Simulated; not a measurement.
# NdPb3, r2SCAN +U with spin-orbit coupling: a self-consistent calculation at fixed positions

Program: an electronic-structure code (development build), plane waves with its own PAW datasets. The cell is strained, with displaced atoms. It was generated, and needn't be a real material.

## Input

Lengths are in Å, energies in eV and positions fractional. Keys for the starting density, mixing and convergence are left out.

```yaml
crystal:
  lattice:
    - [4.815647, -0.047103, 0.0038]
    - [-0.047103, 4.935231, -0.049833]
    - [0.0038, -0.049833, 4.879189]
  atoms:
    - { symbol: Nd, position: [0.998233, 0.98499, 0.991923], spin: 3, spin_axis: [0.02547, 0.5757, 0.81726] }
    - { symbol: Pb, position: [0.993606, 0.508297, 0.478197] }
    - { symbol: Pb, position: [0.450303, 0.968877, 0.507321] }
    - { symbol: Pb, position: [0.443808, 0.460948, 0.033218] }
kpoints:
  mp_grid: { grid: [4, 4, 4], shift: [0.0, 0.0, 0.0] }
magnetization:
  noncollinear: true
  spin_orbit: true
scf:
  occupations: { method: fermi_dirac }
hamiltonian:
  pseudopotentials: { kind: paw_fr }
  xc: r2scan
  hubbard:
    projectors: all-electron-ortho-atomic
    sites: [{ species: Nd, l: f, u: 6.26, j: 0.88 }]
basis:
  ecutwfc: 500
```

## Result

- Free energy: -42994.3162 eV per cell, -10748.5791 eV per atom (its zero depends on the PAW datasets)
- Energy extrapolated to zero smearing: -42994.2837 eV per cell
- Valence electrons: 56
- k-points at the start of the run: 64
- Spin: spinor wavefunctions
- Total spin moment of the cell: about (0.1, 1.8, 2.5) μB

Electrons near each atom are the smooth valence density's integral over a sphere (radii in Å: Nd 1.40, Pb 1.40). The spheres may overlap, only waves up to 11 Å⁻¹ are summed, and the values aren't ionic charges. The spin moments are the program's own, under a smooth weight round each atom that overlaps its neighbours', so an atom can show some of a neighbour's spin and they needn't add up to the total.

| Atom | Electrons | Spin moment (x, y, z), μB |
|---|---|---|
| Nd 1 | 11.42 | 0.07, 1.63, 2.31 |
| Pb 2 | 12.14 | 0.00, 0.00, 0.00 |
| Pb 3 | 12.14 | 0.00, 0.00, 0.00 |
| Pb 4 | 12.15 | 0.00, 0.00, 0.00 |

Eigenvalues of the Hubbard occupation matrices (spin and orbital together):

- Nd 1 4f: 0.00 0.00 0.00 0.00 0.00 0.01 0.01 0.01 0.01 0.01 0.01 1.00 1.00 1.00

Long-wave Fourier components of the smooth valence density, as the integral over the cell of the density times exp(-iG·r), in electrons:

| h k l | d, Å | Re | Im |
|---|---|---|---|
| 0 1 0 | 4.934 | -0.68 | 0.98 |
| 0 0 1 | 4.878 | -0.91 | -2.69 |
| 1 0 0 | 4.815 | 0.37 | -6.46 |
| 0 1 -1 | 3.505 | -0.12 | -7.18 |
| 1 -1 0 | 3.480 | -1.07 | -1.55 |
| 0 1 1 | 3.434 | -1.13 | 0.21 |
| 1 0 1 | 3.429 | -1.21 | -0.08 |
| 1 0 -1 | 3.425 | -0.34 | -1.07 |
| 1 1 0 | 3.413 | -1.58 | 1.48 |
| 1 -1 1 | 2.853 | 27.1 | 1.19 |
| 1 1 -1 | 2.814 | 23.6 | 8.00 |
| 1 -1 -1 | 2.813 | 26.4 | 2.20 |
| 1 1 1 | 2.780 | 25.1 | 7.44 |
| 0 2 0 | 2.467 | 21.3 | 5.35 |

This state isn't known to be the ground state. An open f shell has many self-consistent states, and a run often ends in a higher one.
